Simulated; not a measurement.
# Li2HoTeO6, PBE: a self-consistent calculation at fixed positions

Program: an electronic-structure code (development build), plane waves with its own PAW datasets. The cell is a known structure type with other elements put in, then strained and with its atoms displaced. It was generated, and needn't be a real material.

## Input

Lengths are in Å, energies in eV and positions fractional. Keys for the starting density, mixing and convergence are left out.

```yaml
crystal:
  lattice:
    - [5.372771, 0.000867, 0.003846]
    - [-2.685635, 4.679927, -0.005623]
    - [-2.682703, 1.555874, 4.795556]
  atoms:
    - { symbol: Li, position: [0.289561, 0.712171, 0.867273] }
    - { symbol: Li, position: [0.7596, 0.249388, 0.275402] }
    - { symbol: Ho, position: [0.989178, 0.012594, 0.973916] }
    - { symbol: Te, position: [0.501653, 0.494527, 0.504632] }
    - { symbol: O, position: [0.124886, 0.26943, 0.235307] }
    - { symbol: O, position: [0.725389, 0.615085, 0.23375] }
    - { symbol: O, position: [0.382861, 0.86763, 0.232982] }
    - { symbol: O, position: [0.226708, 0.379931, 0.729062] }
    - { symbol: O, position: [0.622708, 0.116602, 0.735367] }
    - { symbol: O, position: [0.888669, 0.772104, 0.726089] }
kpoints:
  mp_grid: { grid: [4, 4, 4], shift: [0.0, 0.0, 0.5] }
magnetization:
  spin_polarized: false
scf:
  occupations: { method: fermi_dirac }
  lower_state_search: "off"
hamiltonian:
  pseudopotentials: { kind: paw }
  xc: pbe
basis:
  ecutwfc: 420
```

## Result

- Free energy: -22112.5852 eV per cell, -2211.2585 eV per atom (its zero depends on the PAW datasets)
- Energy extrapolated to zero smearing: -22112.2649 eV per cell
- Valence electrons: 79
- k-points at the start of the run: 32
- Spin: not polarised

Electrons near each atom are the smooth valence density's integral over a sphere (radii in Å: Li 1.40, Ho 1.40, Te 1.40, O 0.95). The spheres may overlap, only waves up to 11 Å⁻¹ are summed, and the values aren't ionic charges.

| Atom | Electrons |
|---|---|
| Li 1 | 3.02 |
| Li 2 | 3.08 |
| Ho 3 | 19.60 |
| Te 4 | 14.28 |
| O 5 | 5.63 |
| O 6 | 5.63 |
| O 7 | 5.62 |
| O 8 | 5.66 |
| O 9 | 5.68 |
| O 10 | 5.64 |

Long-wave Fourier components of the smooth valence density, as its integral over the cell times exp(-iG·r), in electrons:

| h k l | d, Å | Re | Im |
|---|---|---|---|
| 0 0 1 | 4.799 | 5.39 | 2.44 |
| 0 1 0 | 4.453 | 4.02 | -1.49 |
| 1 0 0 | 4.434 | 4.41 | 1.08 |
| 1 -1 -1 | 4.430 | 3.84 | 0.35 |
| 0 1 1 | 3.921 | 26.5 | 4.83 |
| 1 -1 0 | 3.915 | 26.1 | 5.17 |
| 1 0 -1 | 3.911 | 25.8 | -4.76 |
| 0 1 -1 | 2.855 | 20.7 | -2.06 |
| 1 0 1 | 2.849 | 20.5 | 2.05 |
| 1 -1 -2 | 2.845 | 21.0 | -1.06 |
| 1 1 0 | 2.699 | 13.0 | -0.01 |
| 1 -2 -1 | 2.698 | 12.2 | 1.33 |
| 2 -1 -1 | 2.686 | 12.3 | 0.57 |
| 1 -1 1 | 2.451 | 2.13 | 4.91 |

This state isn't known to be the ground state.
